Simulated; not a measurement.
# O4CaGeLi2, PBE: a self-consistent calculation at fixed positions

Program: an electronic-structure code (development build), plane waves with its own PAW datasets. The cell is strained, with displaced atoms. It was generated, and needn't be a real material.

## Input

Lengths are in Å, energies in eV and positions fractional. Keys for the starting density, mixing and convergence are left out.

```yaml
crystal:
  lattice:
    - [-2.518263, 2.525402, 3.302096]
    - [2.461527, -2.507512, 3.243923]
    - [2.542353, 2.531603, -3.28815]
  atoms:
    - { symbol: O, position: [0.345528, 0.359674, 0.40384] }
    - { symbol: O, position: [0.646931, 0.052218, 0.004323] }
    - { symbol: O, position: [0.937869, 0.950819, 0.594304] }
    - { symbol: O, position: [0.053796, 0.649642, 0.00857] }
    - { symbol: Ca, position: [0.500012, 0.495282, 0.99526] }
    - { symbol: Ge, position: [0.995338, 0.994755, 0.99772] }
    - { symbol: Li, position: [0.748814, 0.251532, 0.4956] }
    - { symbol: Li, position: [0.252077, 0.752218, 0.495863] }
kpoints:
  mp_grid: { grid: [5, 5, 5], shift: [0.0, 0.5, 0.0] }
magnetization:
  spin_polarized: false
scf:
  occupations: { method: fermi_dirac }
  lower_state_search: "off"
hamiltonian:
  pseudopotentials: { kind: paw }
  xc: pbe
basis:
  ecutwfc: 420
```

## Result

- Free energy: -8798.8031 eV per cell, -1099.8504 eV per atom (its zero depends on the PAW datasets)
- Energy extrapolated to zero smearing: -8798.8031 eV per cell
- Valence electrons: 54
- k-points at the start of the run: 63
- Spin: not polarised

Electrons near each atom are the smooth valence density's integral over a sphere (radii in Å: O 0.95, Ca 1.40, Ge 1.40, Li 1.40). The spheres may overlap, only waves up to 11 Å⁻¹ are summed, and the values aren't ionic charges.

| Atom | Electrons |
|---|---|
| O 1 | 5.79 |
| O 2 | 5.80 |
| O 3 | 5.78 |
| O 4 | 5.82 |
| Ca 5 | 8.60 |
| Ge 6 | 15.25 |
| Li 7 | 4.00 |
| Li 8 | 4.08 |

Long-wave Fourier components of the smooth valence density, as the integral over the cell of the density times exp(-iG·r), in electrons:

| h k l | d, Å | Re | Im |
|---|---|---|---|
| 1 0 0 | 4.013 | 7.56 | 0.43 |
| 1 0 -1 | 4.009 | 7.72 | 0.51 |
| 0 1 -1 | 3.991 | 7.41 | 0.03 |
| 0 1 0 | 3.942 | 7.45 | 0.24 |
| 0 0 1 | 3.574 | 14.4 | -0.23 |
| 1 -1 0 | 3.539 | 14.3 | 0.57 |
| 1 1 -1 | 3.273 | 5.86 | 0.49 |
| 1 -1 1 | 2.528 | 3.64 | -0.14 |
| 1 -1 -1 | 2.502 | 3.73 | -1.31 |
| 1 1 -2 | 2.424 | 15.4 | 13.1 |
| 2 0 -1 | 2.423 | 17.0 | -13.4 |
| 1 1 0 | 2.403 | 15.9 | 14.1 |
| 0 2 -1 | 2.384 | 15.5 | -12.6 |
| 0 1 -2 | 2.143 | 1.81 | 6.17 |

This state isn't known to be the ground state.
